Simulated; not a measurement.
# Cd4Tm2, PBE: a self-consistent calculation at fixed positions

Program: an electronic-structure code (development build), plane waves with its own PAW datasets. The cell is a known structure type with other elements put in, at an estimated volume. It was generated, and needn't be a real material.

## Input

Lengths are in Å, energies in eV and positions fractional. Keys for the starting density, mixing and convergence are left out.

```yaml
crystal:
  lattice:
    - [2.43616064, 4.21955745, 0.0]
    - [-2.43616064, 4.21955745, 3.494059]
    - [4.87232129, 0.0, 3.494059]
  atoms:
    - { symbol: Cd, position: [0.26085, 0.40585, 0.07245] }
    - { symbol: Cd, position: [0.76085, 0.90585, 0.57245] }
    - { symbol: Cd, position: [0.23915, 0.09415, 0.42755] }
    - { symbol: Cd, position: [0.73915, 0.59415, 0.92755] }
    - { symbol: Tm, position: [0.0, 0.0, 0.0], spin: 2.0 }
    - { symbol: Tm, position: [0.5, 0.5, 0.5], spin: 2.0 }
kpoints:
  mp_grid: { grid: [5, 4, 4], shift: [0.0, 0.0, 0.0] }
magnetization:
  spin_polarized: true
scf:
  occupations: { method: tetrahedron }
hamiltonian:
  pseudopotentials: { kind: paw }
  xc: pbe
basis:
  ecutwfc: 420
```

## Result

- Free energy: -58842.7484 eV per cell, -9807.1247 eV per atom (its zero depends on the PAW datasets)
- Valence electrons: 126
- k-points at the start of the run: 42 (the crystal's symmetry wasn't imposed)
- Spin: collinear
- Total spin moment of the cell: about 2.6 μB

Electrons near each atom are the smooth valence density's integral over a sphere (radii in Å: Cd 1.40, Tm 1.40). The spheres may overlap, only waves up to 11 Å⁻¹ are summed, and the values aren't ionic charges. The spin moments are the program's own, from other spheres that don't overlap.

| Atom | Electrons | Spin moment, μB |
|---|---|---|
| Cd 1 | 18.86 | 0.00 |
| Cd 2 | 18.86 | 0.00 |
| Cd 3 | 18.86 | 0.00 |
| Cd 4 | 18.86 | 0.00 |
| Tm 5 | 20.81 | 1.31 |
| Tm 6 | 20.81 | 1.31 |

Long-wave Fourier components of the smooth valence density, as its integral over the cell times exp(-iG·r), in electrons:

| h k l | d, Å | Re | Im |
|---|---|---|---|
| 1 1 0 | 4.220 | 4.66 | 0.00 |
| 0 1 -1 | 4.220 | 4.62 | 0.00 |
| 1 0 1 | 4.220 | 4.66 | 0.00 |
| 0 1 1 | 3.494 | -24.6 | 0.00 |
| 1 2 1 | 2.691 | 59.9 | 0.00 |
| 1 0 -1 | 2.691 | 48.2 | 0.00 |
| 0 0 2 | 2.691 | 59.9 | 0.00 |
| 1 1 2 | 2.691 | 48.2 | 0.00 |
| 0 2 0 | 2.691 | 48.2 | 0.00 |
| 1 -1 0 | 2.691 | 59.9 | 0.00 |
| 1 2 -1 | 2.436 | 72.9 | 0.00 |
| 2 1 1 | 2.436 | 72.9 | 0.00 |
| 1 -1 2 | 2.436 | 72.9 | 0.00 |
| 2 2 0 | 2.110 | 5.02 | 0.00 |

This state isn't known to be the ground state. An open f shell has many self-consistent states, and a run often ends in a higher one.
